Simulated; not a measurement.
# S8Mg2Ag4Ge2, PBEsol: a self-consistent calculation at fixed positions

Program: an electronic-structure code (development build), plane waves with its own PAW datasets. The cell is a known structure type with other elements put in, at an estimated volume. It was generated, and needn't be a real material.

## Input

Lengths are in Å, energies in eV and positions fractional. Keys for the starting density, mixing and convergence are left out.

```yaml
crystal:
  lattice:
    - [8.285594, 0.0, 0.0]
    - [0.0, 6.522286, 0.0]
    - [0.027454, 0.0, 6.395131]
  atoms:
    - { symbol: S, position: [0.265, 0.773, 0.337] }
    - { symbol: S, position: [0.765, 0.227, 0.837] }
    - { symbol: Mg, position: [0.014, 0.189, 0.004] }
    - { symbol: Mg, position: [0.514, 0.811, 0.504] }
    - { symbol: S, position: [0.737, 0.647, 0.427] }
    - { symbol: S, position: [0.237, 0.353, 0.927] }
    - { symbol: S, position: [0.537, 0.109, 0.391] }
    - { symbol: S, position: [0.037, 0.891, 0.891] }
    - { symbol: Ag, position: [0.75, 0.698, 0.0] }
    - { symbol: Ag, position: [0.25, 0.302, 0.5] }
    - { symbol: Ge, position: [0.261, 0.684, 0.001] }
    - { symbol: Ge, position: [0.761, 0.316, 0.501] }
    - { symbol: S, position: [0.927, 0.167, 0.334] }
    - { symbol: S, position: [0.427, 0.833, 0.834] }
    - { symbol: Ag, position: [0.501, 0.199, 0.012] }
    - { symbol: Ag, position: [0.001, 0.801, 0.512] }
kpoints:
  mp_grid: { grid: [2, 3, 3], shift: [0.5, 0.0, 0.0] }
magnetization:
  spin_polarized: false
scf:
  occupations: { method: gaussian, width: 0.2055 }
  lower_state_search: "off"
hamiltonian:
  pseudopotentials: { kind: paw }
  xc: pbesol
basis:
  ecutwfc: 420
```

## Result

- Free energy: -49502.4146 eV per cell, -3093.9009 eV per atom (its zero depends on the PAW datasets)
- Energy extrapolated to zero smearing: -49502.4146 eV per cell
- Valence electrons: 172
- k-points at the start of the run: 6
- Spin: not polarised

Electrons near each atom are the smooth valence density's integral over a sphere (radii in Å: S 1.32, Mg 1.40, Ag 1.40, Ge 1.40). The spheres may overlap, only waves up to 11 Å⁻¹ are summed, and the values aren't ionic charges.

| Atom | Electrons |
|---|---|
| S 1 | 5.40 |
| S 2 | 5.40 |
| Mg 3 | 9.87 |
| Mg 4 | 9.87 |
| S 5 | 5.47 |
| S 6 | 5.47 |
| S 7 | 5.44 |
| S 8 | 5.44 |
| Ag 9 | 17.78 |
| Ag 10 | 17.78 |
| Ge 11 | 13.54 |
| Ge 12 | 13.54 |
| S 13 | 5.64 |
| S 14 | 5.64 |
| Ag 15 | 18.08 |
| Ag 16 | 18.08 |

Long-wave Fourier components of the smooth valence density, as its integral over the cell times exp(-iG·r), in electrons:

| h k l | d, Å | Re | Im |
|---|---|---|---|
| 0 1 0 | 6.522 | 4.74 | 0.00 |
| 1 1 0 | 5.125 | -3.71 | 10.8 |
| 1 -1 0 | 5.125 | 3.71 | -10.8 |
| 1 0 1 | 5.073 | -12.3 | 2.18 |
| 1 0 -1 | 5.052 | -14.1 | -1.12 |
| 0 1 1 | 4.566 | -2.11 | 3.18 |
| 0 1 -1 | 4.566 | 2.11 | 3.18 |
| 2 0 0 | 4.143 | -9.77 | 2.83 |
| 1 1 1 | 4.004 | -0.89 | 2.71 |
| 1 -1 1 | 4.004 | -0.89 | 2.71 |
| 1 1 -1 | 3.994 | 0.24 | 0.27 |
| 1 -1 -1 | 3.994 | 0.24 | 0.27 |
| 2 1 0 | 3.497 | 41.1 | -1.04 |
| 2 -1 0 | 3.497 | 41.1 | -1.04 |

This state isn't known to be the ground state.
